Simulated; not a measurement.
# LaO, PBE: a self-consistent calculation at fixed positions

Program: an electronic-structure code (development build), plane waves with its own PAW datasets. The cell is a known structure type with other elements put in, then strained and with its atoms displaced. It was generated, and needn't be a real material.

## Input

Lengths are in Å, energies in eV and positions fractional. Keys for the starting density, mixing and convergence are left out.

```yaml
crystal:
  lattice:
    - [-0.034269, 2.600557, 2.484275]
    - [2.386217, 0.113259, 2.336747]
    - [2.518627, 2.585439, -0.019152]
  atoms:
    - { symbol: La, position: [0.038004, 0.021512, 0.945501] }
    - { symbol: O, position: [0.532772, 0.455748, 0.505552] }
kpoints:
  mp_grid: { grid: [6, 7, 6], shift: [0.0, 0.0, 0.5] }
magnetization:
  spin_polarized: false
scf:
  occupations: { method: fermi_dirac, width: 0.0134 }
  lower_state_search: "off"
hamiltonian:
  pseudopotentials: { kind: paw }
  xc: pbe
basis:
  ecutwfc: 420
```

## Result

- Free energy: -6820.1891 eV per cell, -3410.0946 eV per atom (its zero depends on the PAW datasets)
- Energy extrapolated to zero smearing: -6820.1888 eV per cell
- Valence electrons: 17
- k-points at the start of the run: 126
- Spin: not polarised

Electrons near each atom are the smooth valence density's integral over a sphere (radii in Å: La 1.40, O 0.95). The spheres may overlap, only waves up to 11 Å⁻¹ are summed, and the values aren't ionic charges.

| Atom | Electrons |
|---|---|
| La 1 | 8.55 |
| O 2 | 5.74 |

Long-wave Fourier components of the smooth valence density, as its integral over the cell times exp(-iG·r), in electrons:

| h k l | d, Å | Re | Im |
|---|---|---|---|
| 1 0 0 | 2.933 | -0.54 | -0.02 |
| 0 0 1 | 2.908 | -0.78 | 1.44 |
| 1 1 1 | 2.873 | -0.61 | -0.28 |
| 0 1 0 | 2.704 | -0.71 | -1.60 |
| 1 0 1 | 2.532 | 6.75 | -0.66 |
| 0 1 1 | 2.464 | 6.40 | 1.49 |
| 1 1 0 | 2.413 | 6.18 | -0.65 |
| 1 1 2 | 1.804 | 3.41 | 0.26 |
| 2 1 1 | 1.796 | 3.33 | -0.64 |
| 1 0 -1 | 1.787 | 3.20 | -0.86 |
| 1 -1 0 | 1.730 | 2.77 | -1.19 |
| 0 1 -1 | 1.702 | 2.72 | 0.48 |
| 1 2 1 | 1.667 | 2.60 | 0.63 |
| 2 1 2 | 1.548 | -1.67 | 0.41 |

This state isn't known to be the ground state.
